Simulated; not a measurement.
# Lu2Ni4, a composed functional: a self-consistent calculation at fixed positions

Program: an electronic-structure code (development build), plane waves with its own PAW datasets. The cell matches entry 1522270 of the Crystallography Open Database, at 1.028 times its volume per atom.

## Input

Lengths are in Å, energies in eV and positions fractional. Keys for the starting density, mixing and convergence are left out.

```yaml
crystal:
  lattice:
    - [0.0, 3.574782, 3.574782]
    - [3.574782, 0.0, 3.574782]
    - [3.574782, 3.574782, 0.0]
  atoms:
    - { symbol: Lu, position: [0.0, 0.0, 0.0] }
    - { symbol: Lu, position: [0.25, 0.25, 0.25] }
    - { symbol: Ni, position: [0.625, 0.625, 0.625] }
    - { symbol: Ni, position: [0.125, 0.625, 0.625] }
    - { symbol: Ni, position: [0.625, 0.625, 0.125] }
    - { symbol: Ni, position: [0.625, 0.125, 0.625] }
kpoints:
  mp_grid: { grid: [3, 3, 3], shift: [0, 0, 0] }
magnetization:
  spin_polarized: false
scf:
  occupations: { method: methfessel_paxton, width: 0.2888 }
hamiltonian:
  pseudopotentials: { kind: paw }
  xc: { preset: r2scan0, exx: 0.306 }
basis:
  ecutwfc: 500
```

## Result

The hybrid ran on the mesh above. Its free energy and density were then corrected to a 4×4×4 mesh, by adding the change that an r2SCAN run showed between the two meshes.

- Free energy: -52843.9263 eV per cell, -8807.3210 eV per atom (its zero depends on the PAW datasets)
- Valence electrons: 122
- k-points at the start of the run: 4
- Spin: not polarised

Electrons near each atom are the smooth valence density's integral over a sphere (radii in Å: Lu 1.40, Ni 1.38). The spheres may overlap, only waves up to 11 Å⁻¹ are summed, and the values aren't ionic charges.

| Atom | Electrons |
|---|---|
| Lu 1 | 22.90 |
| Lu 2 | 22.90 |
| Ni 3 | 17.85 |
| Ni 4 | 17.85 |
| Ni 5 | 17.85 |
| Ni 6 | 17.85 |

Long-wave Fourier components of the smooth valence density, as its integral over the cell times exp(-iG·r), in electrons:

| h k l | d, Å | Re | Im |
|---|---|---|---|
| 0 0 1 | 4.128 | -1.95 | 1.95 |
| 0 1 0 | 4.128 | -1.95 | 1.95 |
| 1 0 0 | 4.128 | -1.95 | 1.95 |
| 1 1 1 | 4.128 | -1.95 | -1.95 |
| 0 1 -1 | 2.528 | 30.7 | 0.00 |
| 1 0 -1 | 2.528 | 30.7 | 0.00 |
| 1 1 2 | 2.528 | 30.7 | 0.00 |
| 1 2 1 | 2.528 | 30.7 | 0.00 |
| 1 -1 0 | 2.528 | 30.7 | 0.00 |
| 2 1 1 | 2.528 | 30.7 | 0.00 |
| 0 1 2 | 2.156 | 29.4 | 29.4 |
| 0 2 1 | 2.156 | 29.4 | 29.4 |
| 1 0 2 | 2.156 | 29.4 | 29.4 |
| 1 1 -1 | 2.156 | 29.4 | -29.4 |

This state isn't known to be the ground state.
